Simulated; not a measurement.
# Fe2V2, revPBE: a self-consistent calculation at fixed positions

Program: an electronic-structure code (development build), plane waves with its own PAW datasets. The cell is a known structure type with other elements put in, at an estimated volume. It was generated, and needn't be a real material.

## Input

Lengths are in Å, energies in eV and positions fractional. Keys for the starting density, mixing and convergence are left out.

```yaml
crystal:
  lattice:
    - [2.887196, 0.0, 0.0]
    - [0.0, 5.774392, 0.0]
    - [0.0, 0.0, 2.887196]
  atoms:
    - { symbol: Fe, position: [0.5, 0.25, 0.5], spin: 3.71, spin_axis: [0.0, 0.0, 1.0] }
    - { symbol: V, position: [0.0, 0.0, 0.0] }
    - { symbol: Fe, position: [0.5, 0.75, 0.5], spin: 3.71, spin_axis: [0.86603, 0.0, -0.5] }
    - { symbol: V, position: [0.0, 0.5, 0.0] }
kpoints:
  mp_grid: { grid: [6, 3, 6], shift: [0.5, 0.0, 0.5] }
magnetization:
  noncollinear: true
  spin_orbit: false
scf:
  occupations: { method: fermi_dirac }
hamiltonian:
  pseudopotentials: { kind: paw }
  xc: revpbe
basis:
  ecutwfc: 420
```

## Result

The moments were held by a constraint that the input above leaves out: spin_locking {"lock_directions": true}.

- Free energy: -14799.4377 eV per cell, -3699.8594 eV per atom (its zero depends on the PAW datasets)
- Energy extrapolated to zero smearing: -14799.3466 eV per cell
- Valence electrons: 58
- k-points at the start of the run: 12
- Spin: spinor wavefunctions
- Total spin moment of the cell: about (0.6, 0.0, 0.4) μB

Electrons near each atom are the smooth valence density's integral over a sphere (radii in Å: Fe 1.40, V 1.40). The spheres may overlap, only waves up to 11 Å⁻¹ are summed, and the values aren't ionic charges. The spin moments are the program's own, under a smooth weight round each atom that overlaps its neighbours', so an atom can show some of a neighbour's spin and they needn't add up to the total.

| Atom | Electrons | Spin moment (x, y, z), μB |
|---|---|---|
| Fe 1 | 16.13 | -0.01, 0.00, 1.04 |
| V 2 | 12.56 | -0.12, 0.00, -0.07 |
| Fe 3 | 16.13 | 0.90, 0.00, -0.53 |
| V 4 | 12.56 | -0.12, 0.00, -0.07 |

Long-wave Fourier components of the smooth valence density, as its integral over the cell times exp(-iG·r), in electrons:

| h k l | d, Å | Re | Im |
|---|---|---|---|
| 0 0 1 | 2.887 | -6.22 | 0.00 |
| 0 2 0 | 2.887 | -6.21 | 0.00 |
| 1 0 0 | 2.887 | -6.22 | 0.00 |
| 0 2 1 | 2.042 | 28.6 | 0.00 |
| 0 2 -1 | 2.042 | 28.6 | 0.00 |
| 1 0 1 | 2.042 | 28.6 | 0.00 |
| 1 0 -1 | 2.042 | 28.6 | 0.00 |
| 1 2 0 | 2.042 | 28.6 | 0.00 |
| 1 -2 0 | 2.042 | 28.6 | 0.00 |
| 1 2 1 | 1.667 | -4.73 | 0.00 |
| 1 2 -1 | 1.667 | -4.73 | 0.00 |
| 1 -2 1 | 1.667 | -4.73 | 0.00 |
| 1 -2 -1 | 1.667 | -4.73 | 0.00 |
| 0 0 2 | 1.444 | 18.0 | 0.00 |
